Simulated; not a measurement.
# Gd4In2Ge4, PBE: a self-consistent calculation at fixed positions

Program: an electronic-structure code (development build), plane waves with its own PAW datasets. The cell is disordered. It was generated, and needn't be a real material.

## Input

Lengths are in Å, energies in eV and positions fractional. Keys for the starting density, mixing and convergence are left out.

```yaml
crystal:
  lattice:
    - [6.957141, -0.031157, 0.515316]
    - [-0.583836, 6.657045, -0.662768]
    - [0.247352, 1.189074, 5.397328]
  atoms:
    - { symbol: Gd, position: [0.07874, 0.433215, 0.791147] }
    - { symbol: Gd, position: [0.853201, 0.210768, 0.354537] }
    - { symbol: Gd, position: [0.574943, 0.519859, 0.660798] }
    - { symbol: Gd, position: [0.598606, 0.95773, 0.966118] }
    - { symbol: In, position: [0.259946, 0.76406, 0.366624] }
    - { symbol: In, position: [0.16299, 0.986974, 0.920751] }
    - { symbol: Ge, position: [0.919933, 0.817926, 0.652144] }
    - { symbol: Ge, position: [0.363261, 0.144086, 0.489853] }
    - { symbol: Ge, position: [0.3712, 0.440805, 0.169813] }
    - { symbol: Ge, position: [0.896199, 0.714838, 0.186268] }
kpoints:
  mp_grid: { grid: [3, 3, 4], shift: [0.5, 0.5, 0.0] }
magnetization:
  spin_polarized: false
scf:
  occupations: { method: fermi_dirac }
  lower_state_search: "off"
hamiltonian:
  pseudopotentials: { kind: paw }
  xc: pbe
basis:
  ecutwfc: 420
```

## Result

- Free energy: -65678.5240 eV per cell, -6567.8524 eV per atom (its zero depends on the PAW datasets)
- Energy extrapolated to zero smearing: -65676.8524 eV per cell
- Valence electrons: 154
- k-points at the start of the run: 19
- Spin: not polarised

Electrons near each atom are the smooth valence density's integral over a sphere (radii in Å: Gd 1.40, In 1.40, Ge 1.40). The spheres may overlap, only waves up to 11 Å⁻¹ are summed, and the values aren't ionic charges.

| Atom | Electrons |
|---|---|
| Gd 1 | 15.90 |
| Gd 2 | 15.83 |
| Gd 3 | 15.86 |
| Gd 4 | 15.86 |
| In 5 | 11.64 |
| In 6 | 11.68 |
| Ge 7 | 13.05 |
| Ge 8 | 12.93 |
| Ge 9 | 12.89 |
| Ge 10 | 12.85 |

Long-wave Fourier components of the smooth valence density, as its integral over the cell times exp(-iG·r), in electrons:

| h k l | d, Å | Re | Im |
|---|---|---|---|
| 1 0 0 | 6.885 | 5.98 | -4.82 |
| 0 1 0 | 6.630 | -0.13 | 6.14 |
| 0 0 1 | 5.452 | -4.99 | 2.67 |
| 1 -1 0 | 5.070 | 8.82 | -5.56 |
| 1 0 1 | 4.569 | -1.34 | 2.22 |
| 1 1 0 | 4.527 | -3.93 | 13.6 |
| 0 1 1 | 4.497 | 4.01 | 4.70 |
| 1 0 -1 | 4.030 | 1.49 | -3.11 |
| 0 1 -1 | 3.973 | 8.74 | 11.8 |
| 1 1 1 | 3.817 | -9.33 | -8.47 |
| 1 -1 -1 | 3.716 | -4.99 | 4.36 |
| 1 -1 1 | 3.710 | 0.83 | 23.7 |
| 2 0 0 | 3.442 | 7.84 | 14.2 |
| 0 2 0 | 3.315 | 7.68 | 9.06 |

This state isn't known to be the ground state.
